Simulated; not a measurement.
# RbF3V, a composed functional: a self-consistent calculation at fixed positions

Program: an electronic-structure code (development build), plane waves with its own PAW datasets. The cell is strained, with displaced atoms. It was generated, and needn't be a real material.

## Input

Lengths are in Å, energies in eV and positions fractional. Keys for the starting density, mixing and convergence are left out.

```yaml
crystal:
  lattice:
    - [4.033415, 0.003086, 0.004395]
    - [0.003086, 4.054543, 0.001294]
    - [0.004395, 0.001294, 4.052531]
  atoms:
    - { symbol: Rb, position: [0.00411, 0.006853, 0.980609] }
    - { symbol: F, position: [0.487791, 0.49048, 0.985336] }
    - { symbol: F, position: [0.002524, 0.509908, 0.489696] }
    - { symbol: F, position: [0.51477, 0.999325, 0.483012] }
    - { symbol: V, position: [0.502512, 0.48965, 0.498092], spin: 2.0 }
kpoints:
  mp_grid: { grid: [3, 3, 3], shift: [0, 0, 0] }
magnetization:
  spin_polarized: true
scf:
  occupations: { method: cold, width: 0.0736 }
hamiltonian:
  pseudopotentials: { kind: paw }
  xc:
    exchange: pbe
    correlation: pbe
    exx: { coeff: 0.455, omega: 0.333 }
basis:
  ecutwfc: 420
```

## Result

The hybrid ran on the mesh above. Its free energy and density were then corrected to a 5×5×5 mesh, by adding the change that a PBE run showed between the two meshes.

- Free energy: -8613.8334 eV per cell, -1722.7667 eV per atom (its zero depends on the PAW datasets)
- Valence electrons: 43
- k-points at the start of the run: 14
- Spin: collinear
- Total spin moment of the cell: about 3.0 μB

Electrons near each atom are the smooth valence density's integral over a sphere (radii in Å: Rb 1.40, F 0.96, V 1.40). The spheres may overlap, only waves up to 11 Å⁻¹ are summed, and the values aren't ionic charges. The spin moments are the program's own, from other spheres that don't overlap.

| Atom | Electrons | Spin moment, μB |
|---|---|---|
| Rb 1 | 7.51 | 0.00 |
| F 2 | 6.84 | 0.03 |
| F 3 | 6.84 | 0.03 |
| F 4 | 6.84 | 0.03 |
| V 5 | 12.59 | 2.21 |

Long-wave Fourier components of the smooth valence density, as its integral over the cell times exp(-iG·r), in electrons:

| h k l | d, Å | Re | Im |
|---|---|---|---|
| 0 1 0 | 4.054 | -10.4 | -0.85 |
| 0 0 1 | 4.053 | -10.5 | 0.08 |
| 1 0 0 | 4.033 | -10.4 | 0.01 |
| 0 1 1 | 2.867 | 6.72 | -0.48 |
| 0 1 -1 | 2.865 | 6.57 | -0.16 |
| 1 0 1 | 2.862 | 6.71 | -0.76 |
| 1 1 0 | 2.862 | 6.61 | 1.78 |
| 1 -1 0 | 2.857 | 6.63 | -0.23 |
| 1 0 -1 | 2.856 | 6.49 | -1.35 |
| 1 1 1 | 2.340 | 9.82 | 0.81 |
| 1 -1 1 | 2.336 | 9.85 | 1.95 |
| 1 1 -1 | 2.335 | 9.73 | -2.16 |
| 1 -1 -1 | 2.334 | 9.80 | -1.03 |
| 0 2 0 | 2.027 | 20.0 | 0.62 |

This state isn't known to be the ground state.
